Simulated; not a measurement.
# Mn2Ga4Cs4, BLYP: a self-consistent calculation at fixed positions

Program: an electronic-structure code (development build), plane waves with its own PAW datasets. The cell is a known structure type with other elements put in, at an estimated volume. It was generated, and needn't be a real material.

## Input

Lengths are in Å, energies in eV and positions fractional. Keys for the starting density, mixing and convergence are left out.

```yaml
crystal:
  lattice:
    - [0.0, 0.0, 6.429781]
    - [7.607672, 0.0, 0.0]
    - [3.803836, 6.907453, -3.21489]
  atoms:
    - { symbol: Mn, position: [0.25, 0.0, 0.0] }
    - { symbol: Mn, position: [0.75, 0.0, 0.0] }
    - { symbol: Ga, position: [0.9047, 0.2732, 0.8094] }
    - { symbol: Ga, position: [0.0953, 0.7268, 0.1906] }
    - { symbol: Ga, position: [0.5953, 0.0826, 0.1906] }
    - { symbol: Ga, position: [0.4047, 0.9174, 0.8094] }
    - { symbol: Cs, position: [0.1504, 0.1924, 0.3008] }
    - { symbol: Cs, position: [0.8496, 0.8076, 0.6992] }
    - { symbol: Cs, position: [0.3496, 0.4932, 0.6992] }
    - { symbol: Cs, position: [0.6504, 0.5068, 0.3008] }
kpoints:
  mp_grid: { grid: [3, 3, 3], shift: [0.0, 0.0, 0.5] }
magnetization:
  spin_polarized: false
scf:
  occupations: { method: fermi_dirac }
  lower_state_search: "off"
hamiltonian:
  pseudopotentials: { kind: paw }
  xc: blyp
basis:
  ecutwfc: 420
```

## Result

- Free energy: -45737.6303 eV per cell, -4573.7630 eV per atom (its zero depends on the PAW datasets)
- Energy extrapolated to zero smearing: -45737.3841 eV per cell
- Valence electrons: 118
- k-points at the start of the run: 8
- Spin: not polarised

Electrons near each atom are the smooth valence density's integral over a sphere (radii in Å: Mn 1.40, Ga 1.40, Cs 1.40). The spheres may overlap, only waves up to 11 Å⁻¹ are summed, and the values aren't ionic charges.

| Atom | Electrons |
|---|---|
| Mn 1 | 14.39 |
| Mn 2 | 14.39 |
| Ga 3 | 12.02 |
| Ga 4 | 12.02 |
| Ga 5 | 12.02 |
| Ga 6 | 12.02 |
| Cs 7 | 6.71 |
| Cs 8 | 6.71 |
| Cs 9 | 6.71 |
| Cs 10 | 6.71 |

Long-wave Fourier components of the smooth valence density, as its integral over the cell times exp(-iG·r), in electrons:

| h k l | d, Å | Re | Im |
|---|---|---|---|
| 0 0 1 | 6.907 | 36.6 | 0.00 |
| 0 1 0 | 6.664 | 36.1 | 0.00 |
| 0 1 1 | 6.664 | 36.1 | 0.00 |
| 1 1 1 | 4.002 | 20.2 | 0.00 |
| 1 1 -1 | 4.002 | -20.2 | 0.00 |
| 1 -1 0 | 4.002 | -20.2 | 0.00 |
| 1 -1 -2 | 4.002 | 20.2 | 0.00 |
| 0 1 2 | 3.939 | 29.6 | 0.00 |
| 0 1 -1 | 3.939 | 29.6 | 0.00 |
| 0 2 1 | 3.804 | -8.67 | 0.00 |
| 0 0 2 | 3.454 | -18.8 | 0.00 |
| 0 2 0 | 3.332 | 15.2 | 0.00 |
| 0 2 2 | 3.332 | 15.2 | 0.00 |
| 2 0 -1 | 3.215 | 29.7 | 0.00 |

This state isn't known to be the ground state.
